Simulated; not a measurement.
# Ta2S6Ag2, PBE: a self-consistent calculation at fixed positions

Program: an electronic-structure code (development build), plane waves with its own PAW datasets. The cell is strained, with displaced atoms. It was generated, and needn't be a real material.

## Input

Lengths are in Å, energies in eV and positions fractional. Keys for the starting density, mixing and convergence are left out.

```yaml
crystal:
  lattice:
    - [3.393005, 0.003767, -0.010056]
    - [1.688656, -7.047677, -0.008008]
    - [0.023085, -0.003284, -7.778455]
  atoms:
    - { symbol: Ta, position: [0.310192, 0.505913, 0.786002] }
    - { symbol: Ta, position: [0.679894, 0.494933, 0.254254] }
    - { symbol: S, position: [0.823103, 0.247178, 0.731157] }
    - { symbol: S, position: [0.117022, 0.770751, 0.276288] }
    - { symbol: Ag, position: [0.092651, 0.989989, 0.535667] }
    - { symbol: Ag, position: [0.897455, 0.026732, 0.017579] }
    - { symbol: S, position: [0.699016, 0.646147, 0.570852] }
    - { symbol: S, position: [0.242368, 0.333242, 0.027574] }
    - { symbol: S, position: [0.32536, 0.352866, 0.414504] }
    - { symbol: S, position: [0.66343, 0.659624, 0.94318] }
kpoints:
  mp_grid: { grid: [5, 3, 3], shift: [0.0, 0.5, 0.0] }
magnetization:
  spin_polarized: false
scf:
  occupations: { method: fermi_dirac }
  lower_state_search: "off"
hamiltonian:
  pseudopotentials: { kind: paw }
  xc: pbe
basis:
  ecutwfc: 420
```

## Result

- Free energy: -40461.2077 eV per cell, -4046.1208 eV per atom (its zero depends on the PAW datasets)
- Energy extrapolated to zero smearing: -40461.1900 eV per cell
- Valence electrons: 100
- k-points at the start of the run: 23
- Spin: not polarised

Electrons near each atom are the smooth valence density's integral over a sphere (radii in Å: Ta 1.40, S 1.32, Ag 1.40). The spheres may overlap, only waves up to 11 Å⁻¹ are summed, and the values aren't ionic charges.

| Atom | Electrons |
|---|---|
| Ta 1 | 11.64 |
| Ta 2 | 11.38 |
| S 3 | 5.53 |
| S 4 | 5.38 |
| Ag 5 | 17.96 |
| Ag 6 | 17.89 |
| S 7 | 5.40 |
| S 8 | 5.56 |
| S 9 | 5.64 |
| S 10 | 5.64 |

Long-wave Fourier components of the smooth valence density, as its integral over the cell times exp(-iG·r), in electrons:

| h k l | d, Å | Re | Im |
|---|---|---|---|
| 0 0 1 | 7.778 | 1.94 | 2.23 |
| 0 1 0 | 7.050 | 1.41 | -1.94 |
| 0 1 1 | 5.226 | 0.75 | -2.98 |
| 0 1 -1 | 5.221 | -4.00 | -5.63 |
| 0 0 2 | 3.889 | 15.0 | -3.60 |
| 0 2 0 | 3.525 | 31.0 | -2.31 |
| 0 1 2 | 3.407 | 33.9 | -14.8 |
| 0 1 -2 | 3.404 | 34.7 | 11.7 |
| 1 0 0 | 3.300 | 15.9 | 0.92 |
| 1 1 0 | 3.297 | 27.9 | -0.70 |
| 0 2 1 | 3.212 | 5.58 | -4.87 |
| 0 2 -1 | 3.209 | -4.32 | -7.25 |
| 1 0 1 | 3.044 | 5.95 | 12.8 |
| 1 1 1 | 3.042 | -4.24 | 13.4 |

This state isn't known to be the ground state.
